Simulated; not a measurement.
# Cr2Br4Co2O6BaPr, a composed functional +U: a self-consistent calculation at fixed positions

Program: an electronic-structure code (development build), plane waves with its own PAW datasets. The cell is a stack of two films. It was generated, and needn't be a real material.

## Input

Lengths are in Å, energies in eV and positions fractional. Keys for the starting density, mixing and convergence are left out.

```yaml
crystal:
  lattice:
    - [7.473066, 0.069102, 0.106258]
    - [-0.055905, -5.937304, 0.073329]
    - [0.104763, -0.089363, 7.281349]
  atoms:
    - { symbol: Cr, position: [0.989795, 0.483304, 0.394964] }
    - { symbol: Cr, position: [0.46765, 0.979541, 0.133699] }
    - { symbol: Br, position: [0.344295, 0.742127, 0.380551] }
    - { symbol: Br, position: [0.629868, 0.184946, 0.369553] }
    - { symbol: Br, position: [0.117815, 0.271324, 0.106998] }
    - { symbol: Br, position: [0.854144, 0.699843, 0.125876] }
    - { symbol: Co, position: [0.286141, 0.64992, 0.702827] }
    - { symbol: Co, position: [0.795307, 0.693481, 0.686669] }
    - { symbol: O, position: [0.232691, 0.934926, 0.867088] }
    - { symbol: O, position: [0.224307, 0.430868, 0.911252] }
    - { symbol: O, position: [0.8064, 0.923572, 0.8658] }
    - { symbol: O, position: [0.797772, 0.438734, 0.855089] }
    - { symbol: Ba, position: [0.030161, 0.184376, 0.688129] }
    - { symbol: Pr, position: [0.515853, 0.143136, 0.687675] }
    - { symbol: O, position: [0.008236, 0.653788, 0.684119] }
    - { symbol: O, position: [0.534894, 0.680118, 0.694792] }
kpoints:
  mp_grid: { grid: [3, 3, 3], shift: [0.0, 0.5, 0.5] }
magnetization:
  spin_polarized: false
scf:
  occupations: { method: gaussian, width: 0.124 }
hamiltonian:
  pseudopotentials: { kind: paw }
  xc: { exchange: r2scan, correlation: pbesol }
  hubbard:
    projectors: all-electron-ortho-atomic
    sites:
      - { species: Co, l: d, u_eff: 6.64 }
      - { species: Cr, l: d, u_eff: 1.28 }
      - { species: Pr, l: f, u_eff: 2.29 }
basis:
  ecutwfc: 500
```

## Result

- Free energy: -44570.9068 eV per cell, -2785.6817 eV per atom (its zero depends on the PAW datasets)
- Energy extrapolated to zero smearing: -44570.8739 eV per cell
- Valence electrons: 149
- k-points at the start of the run: 14
- Spin: not polarised

Electrons near each atom are the smooth valence density's integral over a sphere (radii in Å: Cr 1.40, Br 1.40, Co 1.39, O 0.95, Ba 1.40, Pr 1.40). The spheres may overlap, only waves up to 11 Å⁻¹ are summed, and the values aren't ionic charges.

| Atom | Electrons |
|---|---|
| Cr 1 | 12.89 |
| Cr 2 | 12.73 |
| Br 3 | 6.22 |
| Br 4 | 6.33 |
| Br 5 | 6.27 |
| Br 6 | 6.04 |
| Co 7 | 16.75 |
| Co 8 | 17.87 |
| O 9 | 5.52 |
| O 10 | 5.65 |
| O 11 | 5.57 |
| O 12 | 5.52 |
| Ba 13 | 7.47 |
| Pr 14 | 10.33 |
| O 15 | 5.82 |
| O 16 | 5.68 |

Eigenvalues of the Hubbard occupation matrices (for one spin):

- Cr 1 3d: 0.08 0.17 0.34 0.93 0.95
- Cr 2 3d: 0.10 0.10 0.17 0.98 0.98
- Co 7 3d: 0.16 0.60 0.98 0.99 0.99
- Co 8 3d: 0.29 0.36 0.99 0.99 0.99
- Pr 14 4f: 0.01 0.01 0.01 0.02 0.03 0.04 1.00

Long-wave Fourier components of the smooth valence density, as its integral over the cell times exp(-iG·r), in electrons:

| h k l | d, Å | Re | Im |
|---|---|---|---|
| 1 0 0 | 7.470 | 4.39 | -1.73 |
| 0 0 1 | 7.277 | -6.99 | 40.5 |
| 0 1 0 | 5.935 | -11.9 | 23.7 |
| 1 0 1 | 5.290 | -5.35 | -1.43 |
| 1 0 -1 | 5.139 | -2.10 | -7.51 |
| 1 -1 0 | 4.691 | -26.0 | 1.29 |
| 0 1 1 | 4.657 | -4.37 | -17.8 |
| 1 1 0 | 4.604 | -30.4 | -0.32 |
| 0 1 -1 | 4.544 | 37.8 | 4.51 |
| 1 1 1 | 3.958 | -10.8 | 6.84 |
| 1 -1 -1 | 3.946 | 10.2 | -15.9 |
| 1 -1 1 | 3.940 | 10.3 | 15.7 |
| 1 1 -1 | 3.827 | 2.00 | -14.7 |
| 2 0 0 | 3.735 | -2.56 | 16.0 |

This state isn't known to be the ground state.
